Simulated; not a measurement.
# Na4O6Pb4, a composed functional: a self-consistent calculation at fixed positions

Program: an electronic-structure code (development build), plane waves with its own PAW datasets. The cell is a known structure type with other elements put in, at an estimated volume, with no exact symmetry. It was generated, and needn't be a real material.

## Input

Lengths are in Å, energies in eV and positions fractional. Keys for the starting density, mixing and convergence are left out.

```yaml
crystal:
  lattice:
    - [-4.02919886, 4.01187715, 4.02041476]
    - [4.01565096, -4.01359655, 4.00858525]
    - [4.02640397, 4.01080165, -4.02213315]
  atoms:
    - { symbol: Na, position: [0.037078, 0.043445, 0.042972] }
    - { symbol: Na, position: [0.510046, 0.004214, 0.454639] }
    - { symbol: Na, position: [0.454117, 0.497478, 0.990093] }
    - { symbol: Na, position: [0.992926, 0.443366, 0.50047] }
    - { symbol: O, position: [0.247313, 0.542481, 0.286924] }
    - { symbol: O, position: [0.747385, 0.950599, 0.196649] }
    - { symbol: O, position: [0.293017, 0.253856, 0.545598] }
    - { symbol: O, position: [0.206273, 0.746696, 0.961135] }
    - { symbol: O, position: [0.54157, 0.279126, 0.244066] }
    - { symbol: O, position: [0.96759, 0.218366, 0.754728] }
    - { symbol: Pb, position: [0.518745, 0.521066, 0.523393] }
    - { symbol: Pb, position: [0.492869, 0.99361, 0.982535] }
    - { symbol: Pb, position: [0.987864, 0.505182, 0.002331] }
    - { symbol: Pb, position: [0.998742, 0.988043, 0.50715] }
kpoints:
  mp_grid: { grid: [3, 3, 3], shift: [0.0, 0.0, 0.5] }
magnetization:
  spin_polarized: false
scf:
  occupations: { method: gaussian, width: 0.0842 }
  lower_state_search: "off"
hamiltonian:
  pseudopotentials: { kind: paw }
  xc: { exchange: rpw86, correlation: vwn5 }
basis:
  ecutwfc: 420
```

## Result

- Free energy: -57870.6875 eV per cell, -4133.6205 eV per atom (its zero depends on the PAW datasets)
- Energy extrapolated to zero smearing: -57870.6875 eV per cell
- Valence electrons: 128
- k-points at the start of the run: 14
- Spin: not polarised

Electrons near each atom are the smooth valence density's integral over a sphere (radii in Å: Na 1.40, O 0.95, Pb 1.40). The spheres may overlap, only waves up to 11 Å⁻¹ are summed, and the values aren't ionic charges.

| Atom | Electrons |
|---|---|
| Na 1 | 8.20 |
| Na 2 | 8.20 |
| Na 3 | 8.21 |
| Na 4 | 8.21 |
| O 5 | 5.72 |
| O 6 | 5.71 |
| O 7 | 5.72 |
| O 8 | 5.76 |
| O 9 | 5.71 |
| O 10 | 5.75 |
| Pb 11 | 12.18 |
| Pb 12 | 12.36 |
| Pb 13 | 12.37 |
| Pb 14 | 12.26 |

Long-wave Fourier components of the smooth valence density, as its integral over the cell times exp(-iG·r), in electrons:

| h k l | d, Å | Re | Im |
|---|---|---|---|
| 1 0 -1 | 5.692 | -0.47 | -10.7 |
| 1 -1 0 | 5.682 | -0.29 | 11.3 |
| 0 0 1 | 5.678 | 1.13 | -8.43 |
| 0 1 -1 | 5.676 | -0.33 | 12.2 |
| 1 0 0 | 5.674 | 0.28 | -9.68 |
| 0 1 0 | 5.672 | 0.03 | -9.91 |
| 1 -1 -1 | 4.021 | -18.5 | -2.42 |
| 1 1 -1 | 4.014 | -19.5 | 0.28 |
| 1 -1 1 | 4.011 | -18.7 | 1.56 |
| 2 -1 -1 | 3.285 | -3.96 | 8.71 |
| 1 0 -2 | 3.284 | -3.48 | -4.55 |
| 1 1 -2 | 3.282 | -3.10 | -6.07 |
| 2 0 -1 | 3.282 | 3.92 | -6.52 |
| 2 -1 0 | 3.279 | -2.80 | 7.30 |

This state isn't known to be the ground state.
